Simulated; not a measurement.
# MnF6Mg, PBE with spin-orbit coupling: a self-consistent calculation at fixed positions

Program: an electronic-structure code (development build), plane waves with its own PAW datasets. The cell is a known structure type with other elements put in, at an estimated volume. It was generated, and needn't be a real material.

## Input

Lengths are in Å, energies in eV and positions fractional. Keys for the starting density, mixing and convergence are left out.

```yaml
crystal:
  lattice:
    - [5.061984, 0.0, 0.0]
    - [-2.530992, 4.383812, 0.0]
    - [0.0, -2.922538, 4.356031]
  atoms:
    - { symbol: Mn, position: [0.0, 0.0, 0.0], spin: 4.5, spin_axis: [0.0, -0.55714, 0.83042] }
    - { symbol: F, position: [0.245, 0.9, 0.76] }
    - { symbol: F, position: [0.86, 0.105, 0.76] }
    - { symbol: F, position: [0.655, 0.515, 0.76] }
    - { symbol: F, position: [0.755, 0.1, 0.24] }
    - { symbol: F, position: [0.14, 0.895, 0.24] }
    - { symbol: F, position: [0.345, 0.485, 0.24] }
    - { symbol: Mg, position: [0.5, 0.0, 0.5] }
kpoints:
  mp_grid: { grid: [4, 5, 4], shift: [0.5, 0.0, 0.5] }
magnetization:
  noncollinear: true
  spin_orbit: true
scf:
  occupations: { method: fermi_dirac, width: 0.0904 }
hamiltonian:
  pseudopotentials: { kind: paw_fr }
  xc: pbe
basis:
  ecutwfc: 420
```

## Result

- Free energy: -10678.7396 eV per cell, -1334.8424 eV per atom (its zero depends on the PAW datasets)
- Energy extrapolated to zero smearing: -10678.7396 eV per cell
- Valence electrons: 67
- k-points at the start of the run: 40
- Spin: spinor wavefunctions
- Total spin moment of the cell: about (0.0, -1.7, 2.5) μB

Electrons near each atom are the smooth valence density's integral over a sphere (radii in Å: Mn 1.40, F 0.96, Mg 1.40). The spheres may overlap, only waves up to 11 Å⁻¹ are summed, and the values aren't ionic charges. The spin moments are the program's own, under a smooth weight round each atom that overlaps its neighbours', so an atom can show some of a neighbour's spin and they needn't add up to the total.

| Atom | Electrons | Spin moment (x, y, z), μB |
|---|---|---|
| Mn 1 | 16.01 | 0.00, -1.43, 2.13 |
| F 2 | 6.73 | 0.00, -0.12, 0.18 |
| F 3 | 6.73 | 0.00, -0.12, 0.18 |
| F 4 | 6.73 | 0.00, -0.12, 0.18 |
| F 5 | 6.73 | 0.00, -0.12, 0.18 |
| F 6 | 6.73 | 0.00, -0.12, 0.18 |
| F 7 | 6.73 | 0.00, -0.12, 0.18 |
| Mg 8 | 10.11 | 0.00, 0.00, 0.01 |

Long-wave Fourier components of the smooth valence density, as its integral over the cell times exp(-iG·r), in electrons:

| h k l | d, Å | Re | Im |
|---|---|---|---|
| 0 0 1 | 4.356 | 6.27 | 0.00 |
| 0 1 -1 | 4.156 | 5.12 | 0.00 |
| 1 0 0 | 4.156 | 5.12 | 0.00 |
| 1 -1 0 | 4.156 | 5.12 | 0.00 |
| 0 1 0 | 3.640 | 25.8 | 0.00 |
| 1 0 -1 | 3.640 | 25.8 | 0.00 |
| 1 -1 1 | 3.640 | 25.8 | 0.00 |
| 1 0 1 | 2.620 | 9.93 | 0.00 |
| 1 -1 -1 | 2.620 | 9.93 | 0.00 |
| 0 1 -2 | 2.620 | 9.93 | 0.00 |
| 1 1 -1 | 2.531 | 2.68 | 0.00 |
| 1 -2 1 | 2.531 | 2.68 | 0.00 |
| 2 -1 0 | 2.531 | 2.68 | 0.00 |
| 0 1 1 | 2.245 | 1.77 | 0.00 |

This state isn't known to be the ground state.
